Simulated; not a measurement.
# AgMgI, a composed functional: a self-consistent calculation at fixed positions

Program: an electronic-structure code (development build), plane waves with its own PAW datasets. The cell is a known structure type with other elements put in, then strained and with its atoms displaced. It was generated, and needn't be a real material.

## Input

Lengths are in Å, energies in eV and positions fractional. Keys for the starting density, mixing and convergence are left out.

```yaml
crystal:
  lattice:
    - [0.101558, 3.489171, 3.449746]
    - [3.583373, -0.020864, 3.572168]
    - [3.486041, 3.51426, 0.076469]
  atoms:
    - { symbol: Ag, position: [0.236998, 0.243794, 0.2533] }
    - { symbol: Mg, position: [0.00282, 0.99884, 0.01236] }
    - { symbol: I, position: [0.486298, 0.491896, 0.516232] }
kpoints:
  mp_grid: { grid: [5, 5, 5], shift: [0.0, 0.5, 0.5] }
magnetization:
  spin_polarized: false
scf:
  occupations: { method: fermi_dirac }
  lower_state_search: "off"
hamiltonian:
  pseudopotentials: { kind: paw }
  xc: { exchange: r2scan, correlation: pbe }
basis:
  ecutwfc: 500
```

## Result

- Free energy: -17056.6718 eV per cell, -5685.5573 eV per atom (its zero depends on the PAW datasets)
- Energy extrapolated to zero smearing: -17056.6625 eV per cell
- Valence electrons: 46
- k-points at the start of the run: 63
- Spin: not polarised

Electrons near each atom are the smooth valence density's integral over a sphere (radii in Å: Ag 1.40, Mg 1.40, I 1.40). The spheres may overlap, only waves up to 11 Å⁻¹ are summed, and the values aren't ionic charges.

| Atom | Electrons |
|---|---|
| Ag 1 | 18.01 |
| Mg 2 | 8.74 |
| I 3 | 15.05 |

Long-wave Fourier components of the smooth valence density, as its integral over the cell times exp(-iG·r), in electrons:

| h k l | d, Å | Re | Im |
|---|---|---|---|
| 0 1 0 | 4.122 | -3.97 | -15.7 |
| 1 1 1 | 4.089 | -6.09 | 13.9 |
| 0 0 1 | 3.970 | -4.74 | -14.2 |
| 1 0 0 | 3.932 | -3.18 | -15.9 |
| 1 0 1 | 3.512 | 4.91 | -1.71 |
| 0 1 1 | 3.480 | 4.85 | -1.37 |
| 1 1 0 | 3.468 | 4.88 | -0.20 |
| 1 2 1 | 2.530 | 25.9 | 1.73 |
| 0 1 -1 | 2.484 | 25.5 | 2.46 |
| 1 1 2 | 2.474 | 25.4 | -0.76 |
| 1 -1 0 | 2.470 | 25.5 | 0.60 |
| 2 1 1 | 2.452 | 25.0 | 2.26 |
| 1 0 -1 | 2.389 | 24.5 | 2.95 |
| 1 2 0 | 2.135 | -2.36 | 7.68 |

This state isn't known to be the ground state.
